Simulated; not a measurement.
# Rb4Se6, r2SCAN: a self-consistent calculation at fixed positions

Program: an electronic-structure code (development build), plane waves with its own PAW datasets. The cell is a slab in vacuum. It was generated, and needn't be a real material.

## Input

Lengths are in Å, energies in eV and positions fractional. Keys for the starting density, mixing and convergence are left out.

```yaml
crystal:
  lattice:
    - [6.627617, 0.0, 0.0]
    - [-2.332446, -6.302069, 0.0]
    - [0.0, 0.0, 24.35597344]
  atoms:
    - { symbol: Rb, position: [0.48692, 0.609783, 0.5878051] }
    - { symbol: Rb, position: [0.550692, 0.411901, 0.43472341] }
    - { symbol: Rb, position: [0.861846, 0.081312, 0.5143452] }
    - { symbol: Rb, position: [0.079259, 0.864818, 0.34899036] }
    - { symbol: Se, position: [0.239715, 0.794185, 0.49185482] }
    - { symbol: Se, position: [0.802405, 0.205976, 0.65100964] }
    - { symbol: Se, position: [0.397123, 0.057888, 0.54938964] }
    - { symbol: Se, position: [0.608444, 0.935949, 0.38483282] }
    - { symbol: Se, position: [0.946871, 0.593416, 0.54596507] }
    - { symbol: Se, position: [0.041253, 0.348766, 0.39021282] }
kpoints:
  mp_grid: { grid: [3, 3, 1], shift: [0.5, 0.5, 0.0] }
magnetization:
  spin_polarized: false
scf:
  occupations: { method: fermi_dirac }
  lower_state_search: "off"
hamiltonian:
  pseudopotentials: { kind: paw }
  xc: r2scan
efield:
  axis: 3
  dipole_correction: true
  amplitude: -0.098
basis:
  ecutwfc: 500
```

## Result

- Free energy: -45985.5769 eV per cell, -4598.5577 eV per atom (its zero depends on the PAW datasets)
- Energy extrapolated to zero smearing: -45985.4081 eV per cell
- Valence electrons: 132
- k-points at the start of the run: 5
- Spin: not polarised

Electrons near each atom are the smooth valence density's integral over a sphere (radii in Å: Rb 1.40, Se 1.40). The spheres may overlap, only waves up to 11 Å⁻¹ are summed, and the values aren't ionic charges.

| Atom | Electrons |
|---|---|
| Rb 1 | 7.46 |
| Rb 2 | 7.46 |
| Rb 3 | 7.48 |
| Rb 4 | 7.45 |
| Se 5 | 15.12 |
| Se 6 | 14.64 |
| Se 7 | 15.10 |
| Se 8 | 14.77 |
| Se 9 | 14.98 |
| Se 10 | 14.79 |

Long-wave Fourier components of the smooth valence density, as the integral over the cell of the density times exp(-iG·r), in electrons:

| h k l | d, Å | Re | Im |
|---|---|---|---|
| 0 0 1 | 24.356 | -109 | -4.37 |
| 0 0 2 | 12.178 | 56.2 | 5.27 |
| 0 0 3 | 8.119 | -5.27 | -0.03 |
| 0 1 0 | 6.302 | 13.9 | -1.02 |
| 1 0 0 | 6.216 | 7.69 | 4.77 |
| 0 1 1 | 6.101 | -1.57 | -6.87 |
| 0 1 -1 | 6.101 | -18.2 | -0.11 |
| 0 0 4 | 6.089 | -18.2 | -11.7 |
| 1 0 1 | 6.023 | -13.2 | -1.89 |
| 1 0 -1 | 6.023 | 4.57 | 3.80 |
| 0 1 2 | 5.597 | -4.40 | 17.3 |
| 0 1 -2 | 5.597 | 7.67 | 9.46 |
| 1 0 2 | 5.536 | 6.07 | -9.81 |
| 1 0 -2 | 5.536 | -10.6 | -17.1 |

This state isn't known to be the ground state.
